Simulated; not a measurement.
# Sc4I4Rh4, PBE with spin-orbit coupling: a self-consistent calculation at fixed positions

Program: an electronic-structure code (development build), plane waves with its own PAW datasets. The cell is a known structure type with other elements put in, at an estimated volume. It was generated, and needn't be a real material.

## Input

Lengths are in Å, energies in eV and positions fractional. Keys for the starting density, mixing and convergence are left out.

```yaml
crystal:
  lattice:
    - [6.441028, 0.0, 0.0]
    - [0.0, 6.416097, 0.0]
    - [-1.102255, 0.0, 6.44847]
  atoms:
    - { symbol: Sc, position: [0.30785, 0.02654, 0.21255] }
    - { symbol: Sc, position: [0.69215, 0.52654, 0.28745] }
    - { symbol: Sc, position: [0.69215, 0.97346, 0.78745] }
    - { symbol: Sc, position: [0.30785, 0.47346, 0.71255] }
    - { symbol: I, position: [0.45597, 0.7531, 0.48786] }
    - { symbol: I, position: [0.54403, 0.2531, 0.01214] }
    - { symbol: I, position: [0.54403, 0.2469, 0.51214] }
    - { symbol: I, position: [0.45597, 0.7469, 0.98786] }
    - { symbol: Rh, position: [0.05622, 0.32448, 0.34253] }
    - { symbol: Rh, position: [0.94378, 0.82448, 0.15747] }
    - { symbol: Rh, position: [0.94378, 0.67552, 0.65747] }
    - { symbol: Rh, position: [0.05622, 0.17552, 0.84253] }
kpoints:
  mp_grid: { grid: [3, 3, 3], shift: [0.0, 0.5, 0.0] }
magnetization:
  noncollinear: true
  spin_orbit: true
scf:
  occupations: { method: gaussian, width: 0.2093 }
hamiltonian:
  pseudopotentials: { kind: paw_fr }
  xc: pbe
basis:
  ecutwfc: 420
```

## Result

- Free energy: -64220.3502 eV per cell, -5351.6959 eV per atom (its zero depends on the PAW datasets)
- Energy extrapolated to zero smearing: -64220.2678 eV per cell
- Valence electrons: 180
- k-points at the start of the run: 10
- Spin: spinor wavefunctions, with every site's spin moment under 0.01 μB

Electrons near each atom are the smooth valence density's integral over a sphere (radii in Å: Sc 1.40, I 1.40, Rh 1.40). The spheres may overlap, only waves up to 11 Å⁻¹ are summed, and the values aren't ionic charges.

| Atom | Electrons |
|---|---|
| Sc 1 | 10.07 |
| Sc 2 | 10.07 |
| Sc 3 | 10.07 |
| Sc 4 | 10.07 |
| I 5 | 15.47 |
| I 6 | 15.47 |
| I 7 | 15.47 |
| I 8 | 15.47 |
| Rh 9 | 15.97 |
| Rh 10 | 15.97 |
| Rh 11 | 15.97 |
| Rh 12 | 15.97 |

Long-wave Fourier components of the smooth valence density, as its integral over the cell times exp(-iG·r), in electrons:

| h k l | d, Å | Re | Im |
|---|---|---|---|
| 1 0 0 | 6.349 | -12.8 | 0.00 |
| 0 1 1 | 4.548 | 20.3 | 0.00 |
| 0 1 -1 | 4.548 | 20.3 | 0.00 |
| 1 1 0 | 4.513 | -7.81 | 0.00 |
| 1 -1 0 | 4.513 | 7.81 | 0.00 |
| 1 1 -1 | 3.925 | 31.3 | 0.00 |
| 1 -1 -1 | 3.925 | 31.3 | 0.00 |
| 1 1 1 | 3.505 | -9.79 | 0.00 |
| 1 -1 1 | 3.505 | -9.79 | 0.00 |
| 0 0 2 | 3.224 | 0.48 | 0.00 |
| 0 2 0 | 3.208 | -44.1 | 0.00 |
| 2 0 0 | 3.175 | 50.2 | 0.00 |
| 1 0 -2 | 3.093 | -52.0 | 0.00 |
| 0 1 2 | 2.881 | 26.1 | 0.00 |

This state isn't known to be the ground state.
